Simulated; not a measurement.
# Se2Eu2, PBE with spin-orbit coupling: a self-consistent calculation at fixed positions

Program: an electronic-structure code (development build), plane waves with its own PAW datasets. The cell is a known structure type with other elements put in, at an estimated volume, with no exact symmetry. It was generated, and needn't be a real material.

## Input

Lengths are in Å, energies in eV and positions fractional. Keys for the starting density, mixing and convergence are left out.

```yaml
crystal:
  lattice:
    - [-3.064175, 0.076117, 3.162663]
    - [3.010884, 0.104724, 3.109372]
    - [0.028608, 6.166527, 0.180841]
  atoms:
    - { symbol: Se, position: [0.996582, 0.989317, 0.502394] }
    - { symbol: Se, position: [0.502443, 0.506221, 0.001318] }
    - { symbol: Eu, position: [0.994986, 0.994784, 0.007505], spin: 5.48, spin_axis: [0.0, 0.0, 1.0] }
    - { symbol: Eu, position: [0.486325, 0.499888, 0.49947], spin: 5.48, spin_axis: [0.98255, 0.0, 0.186] }
kpoints:
  mp_grid: { grid: [4, 4, 3], shift: [0.5, 0.5, 0.5] }
magnetization:
  noncollinear: true
  spin_orbit: true
scf:
  occupations: { method: fermi_dirac }
hamiltonian:
  pseudopotentials: { kind: paw_fr }
  xc: pbe
basis:
  ecutwfc: 420
```

## Result

The moments were held by a constraint that the input above leaves out: spin_locking {"lock_directions": true}.

- Free energy: -28498.1120 eV per cell, -7124.5280 eV per atom (its zero depends on the PAW datasets)
- Energy extrapolated to zero smearing: -28498.0655 eV per cell
- Valence electrons: 66
- k-points at the start of the run: 48
- Spin: spinor wavefunctions
- Total spin moment of the cell: about (6.8, 0.0, 8.2) μB

Electrons near each atom are the smooth valence density's integral over a sphere (radii in Å: Se 1.40, Eu 1.40). The spheres may overlap, only waves up to 11 Å⁻¹ are summed, and the values aren't ionic charges. The spin moments are the program's own, under a smooth weight round each atom that overlaps its neighbours', so an atom can show some of a neighbour's spin and they needn't add up to the total.

| Atom | Electrons | Spin moment (x, y, z), μB |
|---|---|---|
| Se 1 | 15.10 | -0.03, 0.00, -0.01 |
| Se 2 | 15.10 | -0.01, 0.00, -0.03 |
| Eu 3 | 14.78 | 0.00, 0.00, 6.38 |
| Eu 4 | 14.79 | 6.27, 0.00, 1.19 |

Long-wave Fourier components of the smooth valence density, as its integral over the cell times exp(-iG·r), in electrons:

| h k l | d, Å | Re | Im |
|---|---|---|---|
| 0 0 1 | 6.159 | -0.01 | -0.63 |
| 1 0 0 | 4.399 | 0.04 | -0.20 |
| 0 1 0 | 4.322 | -0.03 | 1.81 |
| 1 0 1 | 3.638 | -2.01 | 1.04 |
| 0 1 1 | 3.619 | -1.94 | -0.17 |
| 1 0 -1 | 3.524 | -2.07 | 1.43 |
| 0 1 -1 | 3.462 | -2.02 | 0.23 |
| 1 1 0 | 3.132 | 42.6 | 1.90 |
| 0 0 2 | 3.079 | 42.1 | -1.39 |
| 1 -1 0 | 3.037 | 41.7 | 0.58 |
| 1 1 1 | 2.860 | 0.04 | -2.13 |
| 1 -1 -1 | 2.735 | 0.02 | 0.33 |
| 1 1 -1 | 2.728 | 0.02 | -1.27 |
| 1 -1 1 | 2.713 | 0.05 | -0.44 |
